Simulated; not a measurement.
# TeAuCu3S3, LDA: a self-consistent calculation at fixed positions

Program: an electronic-structure code (development build), plane waves with its own PAW datasets. The cell is a known structure type with other elements put in, at an estimated volume. It was generated, and needn't be a real material.

## Input

Lengths are in Å, energies in eV and positions fractional. Keys for the starting density, mixing and convergence are left out.

```yaml
crystal:
  lattice:
    - [3.58884316, 2.07201941, 3.38116521]
    - [-3.58884316, 2.07201941, 3.38116521]
    - [0.0, -4.14403982, 3.38116521]
  atoms:
    - { symbol: Te, position: [0.25, 0.25, 0.25] }
    - { symbol: Au, position: [0.5691, 0.5691, 0.5691] }
    - { symbol: Cu, position: [0.7684, 0.1991, 0.7684] }
    - { symbol: Cu, position: [0.7684, 0.7684, 0.1991] }
    - { symbol: Cu, position: [0.1991, 0.7684, 0.7684] }
    - { symbol: S, position: [0.9734, 0.4641, 0.9734] }
    - { symbol: S, position: [0.9734, 0.9734, 0.4641] }
    - { symbol: S, position: [0.4641, 0.9734, 0.9734] }
kpoints:
  mp_grid: { grid: [4, 4, 4], shift: [0.0, 0.0, 0.0] }
magnetization:
  spin_polarized: false
scf:
  occupations: { method: cold, width: 0.1428 }
  lower_state_search: "off"
hamiltonian:
  pseudopotentials: { kind: paw }
  xc: lda
basis:
  ecutwfc: 420
```

## Result

- Free energy: -41967.0325 eV per cell, -5245.8791 eV per atom (its zero depends on the PAW datasets)
- Energy extrapolated to zero smearing: -41967.0325 eV per cell
- Valence electrons: 110
- k-points at the start of the run: 13
- Spin: not polarised

Electrons near each atom are the smooth valence density's integral over a sphere (radii in Å: Te 1.40, Au 1.40, Cu 1.40, S 1.32). The spheres may overlap, only waves up to 11 Å⁻¹ are summed, and the values aren't ionic charges.

| Atom | Electrons |
|---|---|
| Te 1 | 14.27 |
| Au 2 | 18.00 |
| Cu 3 | 18.93 |
| Cu 4 | 18.93 |
| Cu 5 | 18.93 |
| S 6 | 5.51 |
| S 7 | 5.51 |
| S 8 | 5.51 |

Long-wave Fourier components of the smooth valence density, as its integral over the cell times exp(-iG·r), in electrons:

| h k l | d, Å | Re | Im |
|---|---|---|---|
| 0 0 1 | 5.300 | -0.72 | 12.2 |
| 0 1 0 | 5.300 | -0.72 | 12.2 |
| 1 0 0 | 5.300 | -0.72 | 12.2 |
| 0 1 1 | 3.930 | 10.5 | -2.24 |
| 1 0 1 | 3.930 | 10.5 | -2.24 |
| 1 1 0 | 3.930 | 10.5 | -2.24 |
| 0 1 -1 | 3.589 | 8.03 | 0.00 |
| 1 -1 0 | 3.589 | 8.03 | 0.00 |
| 1 0 -1 | 3.589 | 8.03 | 0.00 |
| 1 1 1 | 3.381 | -15.4 | 63.4 |
| 1 1 -1 | 2.972 | -16.5 | -45.6 |
| 1 -1 1 | 2.972 | -16.5 | -45.6 |
| 1 -1 -1 | 2.972 | -16.5 | 45.6 |
| 0 0 2 | 2.650 | -33.6 | -7.65 |

This state isn't known to be the ground state.
